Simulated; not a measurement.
# Bi2Co2O6, a composed functional: a self-consistent calculation at fixed positions

Program: an electronic-structure code (development build), plane waves with its own PAW datasets. The cell is a known structure type with other elements put in, at an estimated volume. It was generated, and needn't be a real material.

## Input

Lengths are in Å, energies in eV and positions fractional. Keys for the starting density, mixing and convergence are left out.

```yaml
crystal:
  lattice:
    - [5.651876, 0.0, 0.0]
    - [-2.825938, 4.894679, 0.0]
    - [-2.825938, 1.631563, 4.683851]
  atoms:
    - { symbol: Bi, position: [0.0, 0.0, 0.0] }
    - { symbol: Bi, position: [0.5, 0.5, 0.5] }
    - { symbol: Co, position: [0.22109, 0.77891, 0.66327] }
    - { symbol: Co, position: [0.72109, 0.27891, 0.16327] }
    - { symbol: O, position: [0.3983, 0.06511, 0.85702] }
    - { symbol: O, position: [0.93489, 0.47617, 0.85702] }
    - { symbol: O, position: [0.52383, 0.6017, 0.85702] }
    - { symbol: O, position: [0.43489, 0.1017, 0.35702] }
    - { symbol: O, position: [0.02383, 0.56511, 0.35702] }
    - { symbol: O, position: [0.8983, 0.97617, 0.35702] }
kpoints:
  mp_grid: { grid: [4, 4, 4], shift: [0.0, 0.0, 0.5] }
magnetization:
  spin_polarized: false
scf:
  occupations: { method: fermi_dirac, width: 0.0109 }
  lower_state_search: "off"
hamiltonian:
  pseudopotentials: { kind: paw }
  xc: { exchange: rpbe, correlation: lyp }
basis:
  ecutwfc: 420
```

## Result

- Free energy: -38470.5481 eV per cell, -3847.0548 eV per atom (its zero depends on the PAW datasets)
- Energy extrapolated to zero smearing: -38470.5481 eV per cell
- Valence electrons: 100
- k-points at the start of the run: 10
- Spin: not polarised

Electrons near each atom are the smooth valence density's integral over a sphere (radii in Å: Bi 1.40, Co 1.39, O 0.95). The spheres may overlap, only waves up to 11 Å⁻¹ are summed, and the values aren't ionic charges.

| Atom | Electrons |
|---|---|
| Bi 1 | 12.61 |
| Bi 2 | 12.61 |
| Co 3 | 16.79 |
| Co 4 | 16.79 |
| O 5 | 5.62 |
| O 6 | 5.62 |
| O 7 | 5.62 |
| O 8 | 5.62 |
| O 9 | 5.62 |
| O 10 | 5.62 |

Long-wave Fourier components of the smooth valence density, as the integral over the cell of the density times exp(-iG·r), in electrons:

| h k l | d, Å | Re | Im |
|---|---|---|---|
| 1 0 -1 | 4.016 | -12.2 | 16.6 |
| 1 -1 0 | 4.016 | -12.2 | -16.6 |
| 0 1 1 | 4.016 | -12.2 | -16.6 |
| 0 1 -1 | 2.854 | 28.6 | -10.0 |
| 1 0 1 | 2.854 | 28.6 | 10.0 |
| 1 -1 -2 | 2.854 | 28.6 | -10.0 |
| 1 1 0 | 2.826 | 29.2 | 0.00 |
| 2 -1 -1 | 2.826 | 29.2 | 0.00 |
| 1 -2 -1 | 2.826 | 29.2 | 0.00 |
| 1 1 1 | 2.420 | 8.74 | -6.91 |
| 1 1 -1 | 2.420 | -8.74 | -6.91 |
| 1 -2 0 | 2.420 | 8.74 | -6.91 |
| 1 -2 -2 | 2.420 | -8.74 | -6.91 |
| 2 -1 0 | 2.420 | -8.74 | 6.91 |

This state isn't known to be the ground state. Spin polarisation was switched off, and a magnetic state may lie much lower.
